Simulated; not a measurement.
# Cl2B2N2H10, a composed functional: a self-consistent calculation at fixed positions

Program: an electronic-structure code (development build), plane waves with its own PAW datasets. The cell is strained, with displaced atoms. It was generated, and needn't be a real material.

## Input

Lengths are in Å, energies in eV and positions fractional. Keys for the starting density, mixing and convergence are left out.

```yaml
crystal:
  lattice:
    - [3.308474, 2.813706, 0.088838]
    - [3.378614, -2.893081, -0.043551]
    - [-0.05602, -0.185324, -8.112501]
  atoms:
    - { symbol: Cl, position: [0.658151, 0.340962, 0.137744] }
    - { symbol: Cl, position: [0.365851, 0.677315, 0.648004] }
    - { symbol: B, position: [0.869671, 0.164096, 0.979206] }
    - { symbol: B, position: [0.161577, 0.825395, 0.471966] }
    - { symbol: "N", position: [0.109416, 0.90881, 0.034927] }
    - { symbol: "N", position: [0.900809, 0.113267, 0.555711] }
    - { symbol: H, position: [0.994895, 0.312861, 0.906657] }
    - { symbol: H, position: [0.038612, 0.69531, 0.420753] }
    - { symbol: H, position: [0.687301, 0.020268, 0.891843] }
    - { symbol: H, position: [0.309962, 0.993296, 0.408758] }
    - { symbol: H, position: [0.236101, 0.762166, 0.961497] }
    - { symbol: H, position: [0.789773, 0.200753, 0.448729] }
    - { symbol: H, position: [0.019046, 0.723457, 0.126222] }
    - { symbol: H, position: [0.984551, 0.283099, 0.604694] }
    - { symbol: H, position: [0.249031, 0.99254, 0.116899] }
    - { symbol: H, position: [0.72327, 0.041692, 0.601863] }
kpoints:
  mp_grid: { grid: [4, 4, 3], shift: [0.5, 0.5, 0.0] }
magnetization:
  spin_polarized: false
scf:
  occupations: { method: fermi_dirac }
  lower_state_search: "off"
hamiltonian:
  pseudopotentials: { kind: paw }
  xc:
    exchange: { pbe: { weight: 1.0, kappa: 1.282, mu: 0.2118 } }
    correlation: { pbe: { weight: 1.0, beta: 0.0509 } }
basis:
  ecutwfc: 420
```

## Result

- Free energy: -3413.6744 eV per cell, -213.3547 eV per atom (its zero depends on the PAW datasets)
- Energy extrapolated to zero smearing: -3413.6744 eV per cell
- Valence electrons: 40
- k-points at the start of the run: 24
- Spin: not polarised

Electrons near each atom are the smooth valence density's integral over a sphere (radii in Å: Cl 1.28, B 1.15, N 1.02, H 0.66). The spheres may overlap, only waves up to 11 Å⁻¹ are summed, and the values aren't ionic charges.

| Atom | Electrons |
|---|---|
| Cl 1 | 6.44 |
| Cl 2 | 6.48 |
| B 3 | 4.19 |
| B 4 | 4.02 |
| N 5 | 5.57 |
| N 6 | 5.65 |
| H 7 | 0.90 |
| H 8 | 1.05 |
| H 9 | 0.76 |
| H 10 | 0.83 |
| H 11 | 0.97 |
| H 12 | 0.97 |
| H 13 | 0.67 |
| H 14 | 1.04 |
| H 15 | 1.00 |
| H 16 | 1.06 |

Long-wave Fourier components of the smooth valence density, as its integral over the cell times exp(-iG·r), in electrons:

| h k l | d, Å | Re | Im |
|---|---|---|---|
| 0 0 1 | 8.105 | 0.29 | 0.73 |
| 0 1 0 | 4.392 | 6.27 | -0.32 |
| 1 0 0 | 4.286 | 5.54 | -0.14 |
| 0 0 2 | 4.053 | 11.2 | -11.3 |
| 0 1 1 | 3.904 | -2.95 | -2.36 |
| 1 0 -1 | 3.860 | -1.92 | 2.19 |
| 0 1 -1 | 3.820 | 2.70 | -3.18 |
| 1 0 1 | 3.722 | 2.48 | 1.55 |
| 1 1 0 | 3.342 | 18.8 | -1.90 |
| 1 1 -1 | 3.106 | -0.61 | -0.33 |
| 1 1 1 | 3.074 | 0.93 | 0.23 |
| 0 1 2 | 3.018 | 6.63 | 0.68 |
| 1 0 -2 | 3.012 | 7.01 | -2.18 |
| 0 1 -2 | 2.940 | 7.53 | -1.53 |

This state isn't known to be the ground state.
